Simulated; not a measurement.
# NdB2Ru3, PBE: a self-consistent calculation at fixed positions

Program: an electronic-structure code (development build), plane waves with its own PAW datasets. The cell matches entry 4331428 of the Crystallography Open Database, at 1.012 times its volume per atom.

## Input

Lengths are in Å, energies in eV and positions fractional. Keys for the starting density, mixing and convergence are left out.

```yaml
crystal:
  lattice:
    - [5.560685, 0.0, 0.0]
    - [-2.780343, 4.815696, 0.0]
    - [0.0, 0.0, 3.02233]
  atoms:
    - { symbol: Nd, position: [0.0, 0.0, 0.0] }
    - { symbol: B, position: [0.3333, 0.6667, 0.0] }
    - { symbol: B, position: [0.6666, 0.3333, 0.0] }
    - { symbol: Ru, position: [0.5, 0.0, 0.5] }
    - { symbol: Ru, position: [0.5, 0.5, 0.5] }
    - { symbol: Ru, position: [0.0, 0.5, 0.5] }
kpoints:
  mp_grid: { grid: [4, 4, 6], shift: [0.0, 0.0, 0.0] }
magnetization:
  spin_polarized: false
scf:
  occupations: { method: fermi_dirac }
  lower_state_search: "off"
hamiltonian:
  pseudopotentials: { kind: paw }
  xc: pbe
basis:
  ecutwfc: 420
```

## Result

- Free energy: -25280.4269 eV per cell, -4213.4045 eV per atom (its zero depends on the PAW datasets)
- Energy extrapolated to zero smearing: -25280.1971 eV per cell
- Valence electrons: 68
- k-points at the start of the run: 28
- Spin: not polarised

Electrons near each atom are the smooth valence density's integral over a sphere (radii in Å: Nd 1.40, B 1.15, Ru 1.40). The spheres may overlap, only waves up to 11 Å⁻¹ are summed, and the values aren't ionic charges.

| Atom | Electrons |
|---|---|
| Nd 1 | 11.65 |
| B 2 | 3.11 |
| B 3 | 3.11 |
| Ru 4 | 15.45 |
| Ru 5 | 15.45 |
| Ru 6 | 15.45 |

Long-wave Fourier components of the smooth valence density, as its integral over the cell times exp(-iG·r), in electrons:

| h k l | d, Å | Re | Im |
|---|---|---|---|
| 0 1 0 | 4.816 | -5.12 | 0.00 |
| 1 -1 0 | 4.816 | -5.12 | 0.00 |
| 1 0 0 | 4.816 | -5.12 | 0.00 |
| 0 0 1 | 3.022 | -19.7 | 0.00 |
| 1 -2 0 | 2.780 | -0.84 | 0.00 |
| 1 1 0 | 2.780 | -0.84 | 0.00 |
| 2 -1 0 | 2.780 | -0.84 | 0.00 |
| 0 1 1 | 2.560 | 12.3 | 0.00 |
| 0 1 -1 | 2.560 | 12.3 | 0.00 |
| 1 0 1 | 2.560 | 12.3 | 0.00 |
| 1 0 -1 | 2.560 | 12.3 | 0.00 |
| 1 -1 1 | 2.560 | 12.3 | 0.00 |
| 1 -1 -1 | 2.560 | 12.3 | 0.00 |
| 0 2 0 | 2.408 | 26.4 | 0.00 |

This state isn't known to be the ground state.
